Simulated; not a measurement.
# Ag2In, r2SCAN: a self-consistent calculation at fixed positions

Program: an electronic-structure code (development build), plane waves with its own PAW datasets. The cell is a crystal's, with a point defect. It was generated, and needn't be a real material.

## Input

Lengths are in Å, energies in eV and positions fractional. Keys for the starting density, mixing and convergence are left out.

```yaml
crystal:
  lattice:
    - [0.001409, 3.459534, 3.446701]
    - [3.424985, -0.001872, 3.449982]
    - [3.42964, 3.467471, -0.006528]
  atoms:
    - { symbol: Ag, position: [0.250062, 0.270857, 0.260935] }
    - { symbol: Ag, position: [0.739014, 0.776849, 0.741412] }
    - { symbol: In, position: [0.496476, 0.535415, 0.459708] }
kpoints:
  mp_grid: { grid: [5, 5, 5], shift: [0.0, 0.5, 0.5] }
magnetization:
  spin_polarized: false
scf:
  occupations: { method: gaussian, width: 0.0505 }
  lower_state_search: "off"
hamiltonian:
  pseudopotentials: { kind: paw }
  xc: r2scan
basis:
  ecutwfc: 500
```

## Result

- Free energy: -20818.7753 eV per cell, -6939.5918 eV per atom (its zero depends on the PAW datasets)
- Energy extrapolated to zero smearing: -20818.7740 eV per cell
- Valence electrons: 51
- k-points at the start of the run: 63
- Spin: not polarised

Electrons near each atom are the smooth valence density's integral over a sphere (radii in Å: Ag 1.40, In 1.40). The spheres may overlap, only waves up to 11 Å⁻¹ are summed, and the values aren't ionic charges.

| Atom | Electrons |
|---|---|
| Ag 1 | 17.92 |
| Ag 2 | 17.92 |
| In 3 | 11.37 |

Long-wave Fourier components of the smooth valence density, as the integral over the cell of the density times exp(-iG·r), in electrons:

| h k l | d, Å | Re | Im |
|---|---|---|---|
| 0 0 1 | 3.988 | -10.7 | -2.30 |
| 0 1 0 | 3.981 | -8.42 | 1.95 |
| 1 1 1 | 3.978 | -6.90 | -0.78 |
| 1 0 0 | 3.976 | -10.2 | -0.24 |
| 1 0 1 | 3.464 | -19.4 | 1.58 |
| 1 1 0 | 3.452 | -19.2 | 1.50 |
| 0 1 1 | 3.427 | -18.8 | 4.58 |
| 0 1 -1 | 2.449 | 26.5 | -5.82 |
| 2 1 1 | 2.442 | 27.1 | -1.41 |
| 1 1 2 | 2.438 | 26.6 | -0.89 |
| 1 -1 0 | 2.434 | 26.7 | 5.35 |
| 1 0 -1 | 2.433 | 27.1 | -0.52 |
| 1 2 1 | 2.431 | 26.3 | -6.71 |
| 1 0 2 | 2.089 | -1.54 | -2.50 |

This state isn't known to be the ground state.
